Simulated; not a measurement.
# Ga6B6O18, r2SCAN: a self-consistent calculation at fixed positions

Program: an electronic-structure code (development build), plane waves with its own PAW datasets. The cell is a slab in vacuum. It was generated, and needn't be a real material.

## Input

Lengths are in Å, energies in eV and positions fractional. Keys for the starting density, mixing and convergence are left out.

```yaml
crystal:
  lattice:
    - [4.672349, 0.0, 0.0]
    - [2.451144, -3.922391, 0.0]
    - [0.0, 0.0, 30.69006309]
  atoms:
    - { symbol: Ga, position: [0.80614, 0.7858, 0.36134358] }
    - { symbol: Ga, position: [0.489715, 0.492035, 0.51615343] }
    - { symbol: Ga, position: [0.166199, 0.192122, 0.67670288] }
    - { symbol: Ga, position: [0.463985, 0.473622, 0.27696261] }
    - { symbol: Ga, position: [0.168873, 0.141046, 0.4439521] }
    - { symbol: Ga, position: [0.787635, 0.855671, 0.59603304] }
    - { symbol: B, position: [0.125877, 0.152032, 0.31884465] }
    - { symbol: B, position: [0.795833, 0.839153, 0.47657274] }
    - { symbol: B, position: [0.472557, 0.545621, 0.63800219] }
    - { symbol: B, position: [0.45616, 0.501487, 0.40067272] }
    - { symbol: B, position: [0.132495, 0.151556, 0.55651458] }
    - { symbol: B, position: [0.784593, 0.889642, 0.71647557] }
    - { symbol: O, position: [0.156618, 0.429669, 0.32244112] }
    - { symbol: O, position: [0.805007, 0.180441, 0.48155411] }
    - { symbol: O, position: [0.480872, 0.821197, 0.63761197] }
    - { symbol: O, position: [0.465617, 0.816818, 0.31938421] }
    - { symbol: O, position: [0.143496, 0.490332, 0.47829987] }
    - { symbol: O, position: [0.735866, 0.236225, 0.63728663] }
    - { symbol: O, position: [0.84528, 0.136026, 0.32220912] }
    - { symbol: O, position: [0.477478, 0.850723, 0.47872476] }
    - { symbol: O, position: [0.167043, 0.518238, 0.63619596] }
    - { symbol: O, position: [0.456131, 0.184893, 0.39838292] }
    - { symbol: O, position: [0.160584, 0.857175, 0.5554159] }
    - { symbol: O, position: [0.806003, 0.558878, 0.7179058] }
    - { symbol: O, position: [0.202202, 0.786934, 0.40362296] }
    - { symbol: O, position: [0.805371, 0.495647, 0.55670213] }
    - { symbol: O, position: [0.502502, 0.175022, 0.72303739] }
    - { symbol: O, position: [0.776151, 0.4821, 0.39936782] }
    - { symbol: O, position: [0.442298, 0.161337, 0.55891815] }
    - { symbol: O, position: [0.100915, 0.845087, 0.71663024] }
kpoints:
  mp_grid: { grid: [5, 5, 1], shift: [0.5, 0.5, 0.0] }
magnetization:
  spin_polarized: false
scf:
  occupations: { method: fermi_dirac }
  lower_state_search: "off"
hamiltonian:
  pseudopotentials: { kind: paw }
  xc: r2scan
efield:
  axis: 3
  dipole_correction: true
basis:
  ecutwfc: 500
```

## Result

- Free energy: -33925.5370 eV per cell, -1130.8512 eV per atom (its zero depends on the PAW datasets)
- Energy extrapolated to zero smearing: -33925.4333 eV per cell
- Valence electrons: 204
- k-points at the start of the run: 13
- Spin: not polarised

Electrons near each atom are the smooth valence density's integral over a sphere (radii in Å: Ga 1.40, B 1.15, O 0.95). The spheres may overlap, only waves up to 11 Å⁻¹ are summed, and the values aren't ionic charges.

| Atom | Electrons |
|---|---|
| Ga 1 | 12.53 |
| Ga 2 | 13.14 |
| Ga 3 | 12.26 |
| Ga 4 | 11.84 |
| Ga 5 | 13.32 |
| Ga 6 | 12.60 |
| B 7 | 4.93 |
| B 8 | 3.59 |
| B 9 | 5.59 |
| B 10 | 5.48 |
| B 11 | 4.85 |
| B 12 | 5.28 |
| O 13 | 5.92 |
| O 14 | 5.88 |
| O 15 | 6.03 |
| O 16 | 5.82 |
| O 17 | 5.84 |
| O 18 | 5.97 |
| O 19 | 5.91 |
| O 20 | 6.00 |
| O 21 | 5.86 |
| O 22 | 5.86 |
| O 23 | 6.01 |
| O 24 | 5.62 |
| O 25 | 6.07 |
| O 26 | 5.86 |
| O 27 | 5.80 |
| O 28 | 5.91 |
| O 29 | 5.90 |
| O 30 | 5.69 |

Long-wave Fourier components of the smooth valence density, as its integral over the cell times exp(-iG·r), in electrons:

| h k l | d, Å | Re | Im |
|---|---|---|---|
| 0 0 1 | 30.690 | -136 | 3.02 |
| 0 0 2 | 15.345 | 11.6 | -0.32 |
| 0 0 3 | 10.230 | 39.9 | -3.59 |
| 0 0 4 | 7.673 | -6.33 | 1.61 |
| 0 0 5 | 6.138 | -24.8 | 2.89 |
| 0 0 6 | 5.115 | 8.73 | -1.16 |
| 0 0 7 | 4.384 | 13.2 | -4.99 |
| 1 1 0 | 4.066 | -4.03 | -1.02 |
| 1 1 1 | 4.030 | 4.98 | -6.48 |
| 1 1 -1 | 4.030 | 2.71 | 14.2 |
| 1 0 0 | 3.962 | -9.02 | -2.88 |
| 1 1 2 | 3.930 | 4.36 | -5.53 |
| 1 1 -2 | 3.930 | -1.25 | -8.03 |
| 1 0 1 | 3.930 | 3.72 | 10.5 |

This state isn't known to be the ground state.
